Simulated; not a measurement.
# Ba2V2O6, r2SCAN +U: a self-consistent calculation at fixed positions

Program: an electronic-structure code (development build), plane waves with its own PAW datasets. The cell is a known structure type with other elements put in, at an estimated volume. It was generated, and needn't be a real material. It carries a charge of -2 e.

## Input

Lengths are in Å, energies in eV and positions fractional. Keys for the starting density, mixing and convergence are left out.

```yaml
crystal:
  lattice:
    - [4.02262289, 0.0, 0.0]
    - [0.0, 4.02262289, 0.0]
    - [0.0, 0.0, 8.07964149]
  atoms:
    - { symbol: Ba, position: [0.0, 0.0, 0.0] }
    - { symbol: Ba, position: [0.0, 0.0, 0.5] }
    - { symbol: V, position: [0.5, 0.5, 0.241] }
    - { symbol: V, position: [0.5, 0.5, 0.741] }
    - { symbol: O, position: [0.5, 0.5, 0.008] }
    - { symbol: O, position: [0.5, 0.5, 0.508] }
    - { symbol: O, position: [0.5, 0.0, 0.2575] }
    - { symbol: O, position: [0.5, 0.0, 0.7575] }
    - { symbol: O, position: [0.0, 0.5, 0.2575] }
    - { symbol: O, position: [0.0, 0.5, 0.7575] }
kpoints:
  mp_grid: { grid: [5, 5, 3], shift: [0.0, 0.0, 0.0] }
magnetization:
  spin_polarized: true
scf:
  occupations: { method: fermi_dirac, width: 0.0261 }
hamiltonian:
  pseudopotentials: { kind: paw }
  xc: r2scan
  hubbard:
    projectors: all-electron-ortho-atomic
    sites: [{ species: V, l: d, u_eff: 2.99 }]
total_charge: -2
basis:
  ecutwfc: 500
```

## Result

- Free energy: -21160.5830 eV per cell, -2116.0583 eV per atom (its zero depends on the PAW datasets)
- Energy extrapolated to zero smearing: -21160.5830 eV per cell
- Valence electrons: 84
- k-points at the start of the run: 38 (the crystal's symmetry wasn't imposed)
- Spin: collinear
- Total spin moment of the cell: about 4.0 μB

Electrons near each atom are the smooth valence density's integral over a sphere (radii in Å: Ba 1.40, V 1.40, O 0.95). The spheres may overlap, only waves up to 11 Å⁻¹ are summed, and the values aren't ionic charges. The spin moments are the program's own, from other spheres that don't overlap.

| Atom | Electrons | Spin moment, μB |
|---|---|---|
| Ba 1 | 7.51 | 0.00 |
| Ba 2 | 7.51 | 0.00 |
| V 3 | 12.96 | 1.47 |
| V 4 | 12.96 | 1.47 |
| O 5 | 5.81 | -0.01 |
| O 6 | 5.81 | -0.01 |
| O 7 | 5.80 | 0.02 |
| O 8 | 5.80 | 0.02 |
| O 9 | 5.80 | 0.02 |
| O 10 | 5.80 | 0.02 |

Long-wave Fourier components of the smooth valence density, as the integral over the cell of the density times exp(-iG·r), in electrons:

| h k l | d, Å | Re | Im |
|---|---|---|---|
| 0 0 2 | 4.040 | -19.5 | -1.30 |
| 0 1 0 | 4.023 | -19.5 | 0.00 |
| 1 0 0 | 4.023 | -19.5 | 0.00 |
| 0 1 2 | 2.850 | 13.2 | 2.73 |
| 0 1 -2 | 2.850 | 13.2 | -2.73 |
| 1 0 2 | 2.850 | 13.2 | 2.73 |
| 1 0 -2 | 2.850 | 13.2 | -2.73 |
| 1 1 0 | 2.844 | 13.2 | 0.00 |
| 1 -1 0 | 2.844 | 13.2 | 0.00 |
| 1 1 1 | 2.683 | 0.02 | -0.10 |
| 1 1 -1 | 2.683 | 0.02 | 0.10 |
| 1 -1 1 | 2.683 | -0.02 | 0.10 |
| 1 -1 -1 | 2.683 | -0.02 | -0.10 |
| 1 1 2 | 2.326 | 12.4 | -3.71 |

This state isn't known to be the ground state.
